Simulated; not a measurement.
# Pd3Lu4Pb2, LDA: a self-consistent calculation at fixed positions

Program: an electronic-structure code (development build), plane waves with its own PAW datasets. The cell is a crystal's, with a point defect. It was generated, and needn't be a real material.

## Input

Lengths are in Å, energies in eV and positions fractional. Keys for the starting density, mixing and convergence are left out.

```yaml
crystal:
  lattice:
    - [7.509067, 0.017682, -0.004661]
    - [0.017682, 7.532293, 0.025348]
    - [-0.002157, 0.01173, 3.47105]
  atoms:
    - { symbol: Pd, position: [0.120233, 0.400301, 0.981545] }
    - { symbol: Pd, position: [0.649812, 0.126462, 0.035969] }
    - { symbol: Pd, position: [0.846322, 0.654623, 0.983778] }
    - { symbol: Lu, position: [0.184207, 0.677058, 0.451122] }
    - { symbol: Lu, position: [0.341039, 0.157962, 0.497357] }
    - { symbol: Lu, position: [0.849741, 0.347171, 0.52085] }
    - { symbol: Lu, position: [0.622672, 0.84436, 0.425518] }
    - { symbol: Pb, position: [0.983886, 0.018942, 0.021845] }
    - { symbol: Pb, position: [0.506745, 0.521782, 0.959837] }
kpoints:
  mp_grid: { grid: [3, 3, 5], shift: [0.0, 0.0, 0.5] }
magnetization:
  spin_polarized: false
scf:
  occupations: { method: fermi_dirac }
  lower_state_search: "off"
hamiltonian:
  pseudopotentials: { kind: paw }
  xc: lda
basis:
  ecutwfc: 420
```

## Result

- Free energy: -101716.1925 eV per cell, -11301.7992 eV per atom (its zero depends on the PAW datasets)
- Energy extrapolated to zero smearing: -101716.1082 eV per cell
- Valence electrons: 182
- k-points at the start of the run: 23
- Spin: not polarised

Electrons near each atom are the smooth valence density's integral over a sphere (radii in Å: Pd 1.40, Lu 1.40, Pb 1.40). The spheres may overlap, only waves up to 11 Å⁻¹ are summed, and the values aren't ionic charges.

| Atom | Electrons |
|---|---|
| Pd 1 | 17.52 |
| Pd 2 | 17.56 |
| Pd 3 | 17.46 |
| Lu 4 | 22.92 |
| Lu 5 | 22.86 |
| Lu 6 | 23.07 |
| Lu 7 | 23.08 |
| Pb 8 | 12.23 |
| Pb 9 | 12.23 |

Long-wave Fourier components of the smooth valence density, as its integral over the cell times exp(-iG·r), in electrons:

| h k l | d, Å | Re | Im |
|---|---|---|---|
| 0 1 0 | 7.532 | -9.16 | -6.10 |
| 1 0 0 | 7.509 | 5.53 | 11.8 |
| 1 1 0 | 5.330 | -28.1 | 6.77 |
| 1 -1 0 | 5.305 | -21.3 | 9.42 |
| 0 2 0 | 3.766 | -16.3 | -14.9 |
| 2 0 0 | 3.755 | -16.3 | -10.3 |
| 0 0 1 | 3.471 | -16.0 | -11.0 |
| 1 2 0 | 3.373 | -23.3 | 11.9 |
| 2 1 0 | 3.366 | 33.8 | -8.59 |
| 1 -2 0 | 3.360 | 25.7 | -10.1 |
| 2 -1 0 | 3.354 | -25.8 | -6.83 |
| 0 1 1 | 3.160 | 1.54 | -14.8 |
| 1 0 -1 | 3.152 | 11.8 | 12.0 |
| 1 0 1 | 3.149 | 13.3 | 22.7 |

This state isn't known to be the ground state.
